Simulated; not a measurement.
# ReO6MgSr2, r2SCAN: a self-consistent calculation at fixed positions

Program: an electronic-structure code (development build), plane waves with its own PAW datasets. The cell is strained, with displaced atoms. It was generated, and needn't be a real material.

## Input

Lengths are in Å, energies in eV and positions fractional. Keys for the starting density, mixing and convergence are left out.

```yaml
crystal:
  lattice:
    - [0.03806, 5.583441, 0.01061]
    - [5.593902, 0.03806, -0.020006]
    - [2.830208, 2.803205, -3.968064]
  atoms:
    - { symbol: Re, position: [0.000154, 0.993468, 0.009268] }
    - { symbol: O, position: [0.246863, 0.242726, 0.003438] }
    - { symbol: O, position: [0.240844, 0.753182, 0.003456] }
    - { symbol: O, position: [0.751537, 0.742385, 0.002291] }
    - { symbol: O, position: [0.757914, 0.247686, 0.996638] }
    - { symbol: Mg, position: [0.502095, 0.492279, 0.999475] }
    - { symbol: O, position: [0.24275, 0.239242, 0.515704] }
    - { symbol: O, position: [0.75191, 0.749257, 0.508975] }
    - { symbol: Sr, position: [0.747728, 0.259659, 0.496993] }
    - { symbol: Sr, position: [0.251761, 0.74869, 0.503923] }
kpoints:
  mp_grid: { grid: [4, 4, 5], shift: [0.0, 0.5, 0.5] }
magnetization:
  spin_polarized: false
scf:
  occupations: { method: fermi_dirac, width: 0.0126 }
  lower_state_search: "off"
hamiltonian:
  pseudopotentials: { kind: paw }
  xc: r2scan
basis:
  ecutwfc: 500
```

## Result

- Free energy: -23340.0680 eV per cell, -2334.0068 eV per atom (its zero depends on the PAW datasets)
- Energy extrapolated to zero smearing: -23340.0664 eV per cell
- Valence electrons: 81
- k-points at the start of the run: 40
- Spin: not polarised

Electrons near each atom are the smooth valence density's integral over a sphere (radii in Å: Re 1.40, O 0.95, Mg 1.40, Sr 1.40). The spheres may overlap, only waves up to 11 Å⁻¹ are summed, and the values aren't ionic charges.

| Atom | Electrons |
|---|---|
| Re 1 | 14.39 |
| O 2 | 5.76 |
| O 3 | 5.78 |
| O 4 | 5.73 |
| O 5 | 5.77 |
| Mg 6 | 10.17 |
| O 7 | 5.75 |
| O 8 | 5.75 |
| Sr 9 | 8.01 |
| Sr 10 | 8.01 |

Long-wave Fourier components of the smooth valence density, as its integral over the cell times exp(-iG·r), in electrons:

| h k l | d, Å | Re | Im |
|---|---|---|---|
| 0 1 1 | 4.586 | 3.13 | -0.62 |
| 1 0 0 | 4.573 | 3.56 | 0.15 |
| 1 0 1 | 4.556 | 3.50 | -0.52 |
| 0 1 0 | 4.555 | 2.71 | 0.07 |
| 1 1 1 | 3.979 | 16.2 | -0.14 |
| 0 0 1 | 3.963 | 16.2 | 0.09 |
| 1 -1 0 | 3.925 | 16.2 | -1.96 |
| 1 1 2 | 2.811 | 14.2 | 0.22 |
| 1 1 0 | 2.805 | 14.1 | -0.58 |
| 1 -1 -1 | 2.800 | 14.2 | -0.85 |
| 0 2 1 | 2.797 | 14.1 | -0.25 |
| 2 0 1 | 2.792 | 14.1 | -0.99 |
| 1 -1 1 | 2.778 | 14.0 | -0.67 |
| 1 2 2 | 2.400 | -0.59 | -0.78 |

This state isn't known to be the ground state.
